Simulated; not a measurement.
# Al3Tm2Si2, PBE: a self-consistent calculation at fixed positions

Program: an electronic-structure code (development build), plane waves with its own PAW datasets. The cell matches entry 1535332 of the Crystallography Open Database, at 1.008 times its volume per atom.

## Input

Lengths are in Å, energies in eV and positions fractional. Keys for the starting density, mixing and convergence are left out.

```yaml
crystal:
  lattice:
    - [5.01836354, 2.002051, 0.0]
    - [5.01836354, -2.002051, 0.0]
    - [1.18819511, 0.0, -6.43728685]
  atoms:
    - { symbol: Al, position: [0.0, 0.0, 0.0], spin: 0.0 }
    - { symbol: Tm, position: [0.61933, 0.61933, 0.67687], spin: 2.0 }
    - { symbol: Tm, position: [0.38067, 0.38067, 0.32313], spin: 2.0 }
    - { symbol: Al, position: [0.3051, 0.3051, 0.8669], spin: 0.0 }
    - { symbol: Al, position: [0.6949, 0.6949, 0.1331], spin: 0.0 }
    - { symbol: Si, position: [0.0943, 0.0943, 0.3613], spin: 0.0 }
    - { symbol: Si, position: [0.9057, 0.9057, 0.6387], spin: 0.0 }
kpoints:
  mp_grid: { grid: [5, 5, 3], shift: [0.0, 0.0, 0.0] }
magnetization:
  spin_polarized: true
scf:
  occupations: { method: cold, width: 0.0302 }
hamiltonian:
  pseudopotentials: { kind: paw }
  xc: pbe
basis:
  ecutwfc: 420
```

## Result

- Free energy: -28710.3201 eV per cell, -4101.4743 eV per atom (its zero depends on the PAW datasets)
- Energy extrapolated to zero smearing: -28710.3196 eV per cell
- Valence electrons: 63
- k-points at the start of the run: 38 (the crystal's symmetry wasn't imposed)
- Spin: collinear
- Total spin moment of the cell: about 2.7 μB

Electrons near each atom are the smooth valence density's integral over a sphere (radii in Å: Al 1.40, Tm 1.40, Si 1.40). The spheres may overlap, only waves up to 11 Å⁻¹ are summed, and the values aren't ionic charges. The spin moments are the program's own, from other spheres that don't overlap.

| Atom | Electrons | Spin moment, μB |
|---|---|---|
| Al 1 | 2.08 | -0.01 |
| Tm 2 | 20.97 | 1.41 |
| Tm 3 | 20.97 | 1.41 |
| Al 4 | 2.15 | -0.01 |
| Al 5 | 2.15 | -0.01 |
| Si 6 | 3.55 | 0.00 |
| Si 7 | 3.55 | 0.00 |

Long-wave Fourier components of the smooth valence density, as its integral over the cell times exp(-iG·r), in electrons:

| h k l | d, Å | Re | Im |
|---|---|---|---|
| 0 0 1 | 6.437 | -17.4 | 0.00 |
| 1 1 0 | 4.935 | 3.78 | 0.00 |
| 1 1 1 | 4.313 | 26.7 | 0.00 |
| 0 1 0 | 3.710 | -22.4 | 0.00 |
| 1 0 0 | 3.710 | -22.4 | 0.00 |
| 1 1 -1 | 3.613 | -29.7 | 0.00 |
| 0 1 1 | 3.314 | -10.8 | 0.00 |
| 1 0 1 | 3.314 | -10.8 | 0.00 |
| 0 0 2 | 3.219 | -19.8 | 0.00 |
| 0 1 -1 | 3.124 | 29.3 | 0.00 |
| 1 0 -1 | 3.124 | 29.3 | 0.00 |
| 1 1 2 | 2.952 | -24.3 | 0.00 |
| 1 2 0 | 2.542 | 17.8 | 0.00 |
| 2 1 0 | 2.542 | 17.8 | 0.00 |

A later search on this cell and these settings reached a state 1.5 meV per atom lower, so the state above isn't the ground state. An open f shell has many self-consistent states, and a run often ends in a higher one.
